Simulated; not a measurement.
# Co2Cl4, PBE +U: a self-consistent calculation at fixed positions

Program: an electronic-structure code (development build), plane waves with its own PAW datasets. The cell is a known structure type with other elements put in, at an estimated volume. It was generated, and needn't be a real material.

## Input

Lengths are in Å, energies in eV and positions fractional. Keys for the starting density, mixing and convergence are left out.

```yaml
crystal:
  lattice:
    - [5.67422942, 0.0, 0.0]
    - [0.0, 5.67422942, 0.0]
    - [0.0, 0.0, 3.72996422]
  atoms:
    - { symbol: Co, position: [0.0, 0.0, 0.0], spin: 3.0 }
    - { symbol: Co, position: [0.5, 0.5, 0.5], spin: -3.0 }
    - { symbol: Cl, position: [0.304, 0.304, 0.0] }
    - { symbol: Cl, position: [0.696, 0.696, 0.0] }
    - { symbol: Cl, position: [0.804, 0.196, 0.5] }
    - { symbol: Cl, position: [0.196, 0.804, 0.5] }
kpoints:
  mp_grid: { grid: [3, 3, 5], shift: [0.0, 0.0, 0.0] }
magnetization:
  spin_polarized: true
scf:
  occupations: { method: fermi_dirac, width: 0.0203 }
hamiltonian:
  pseudopotentials: { kind: paw }
  xc: pbe
  hubbard:
    projectors: all-electron-ortho-atomic
    sites: [{ species: Co, l: d, u_eff: 2.25 }]
basis:
  ecutwfc: 420
```

## Result

- Free energy: -14572.4472 eV per cell, -2428.7412 eV per atom (its zero depends on the PAW datasets)
- Energy extrapolated to zero smearing: -14572.4472 eV per cell
- Valence electrons: 62
- k-points at the start of the run: 12
- Spin: collinear
- Total spin moment of the cell: about 0.0 μB

Electrons near each atom are the smooth valence density's integral over a sphere (radii in Å: Co 1.39, Cl 1.28). The spheres may overlap, only waves up to 11 Å⁻¹ are summed, and the values aren't ionic charges. The spin moments are the program's own, from other spheres that don't overlap.

| Atom | Electrons | Spin moment, μB |
|---|---|---|
| Co 1 | 16.09 | 2.54 |
| Co 2 | 16.09 | -2.54 |
| Cl 3 | 6.27 | -0.03 |
| Cl 4 | 6.27 | -0.03 |
| Cl 5 | 6.27 | 0.03 |
| Cl 6 | 6.27 | 0.03 |

Long-wave Fourier components of the smooth valence density, as its integral over the cell times exp(-iG·r), in electrons:

| h k l | d, Å | Re | Im |
|---|---|---|---|
| 1 1 0 | 4.012 | 29.9 | 0.00 |
| 1 -1 0 | 4.012 | 29.9 | 0.00 |
| 0 1 1 | 3.117 | 20.3 | 0.00 |
| 0 1 -1 | 3.117 | 20.3 | 0.00 |
| 1 0 1 | 3.117 | 20.3 | 0.00 |
| 1 0 -1 | 3.117 | 20.3 | 0.00 |
| 0 2 0 | 2.837 | 14.2 | 0.00 |
| 2 0 0 | 2.837 | 14.2 | 0.00 |
| 1 1 1 | 2.732 | -10.8 | 0.00 |
| 1 1 -1 | 2.732 | -10.8 | 0.00 |
| 1 -1 1 | 2.732 | 10.8 | 0.00 |
| 1 -1 -1 | 2.732 | 10.8 | 0.00 |
| 1 2 0 | 2.538 | 6.29 | 0.00 |
| 1 -2 0 | 2.538 | -6.29 | 0.00 |

This state isn't known to be the ground state.
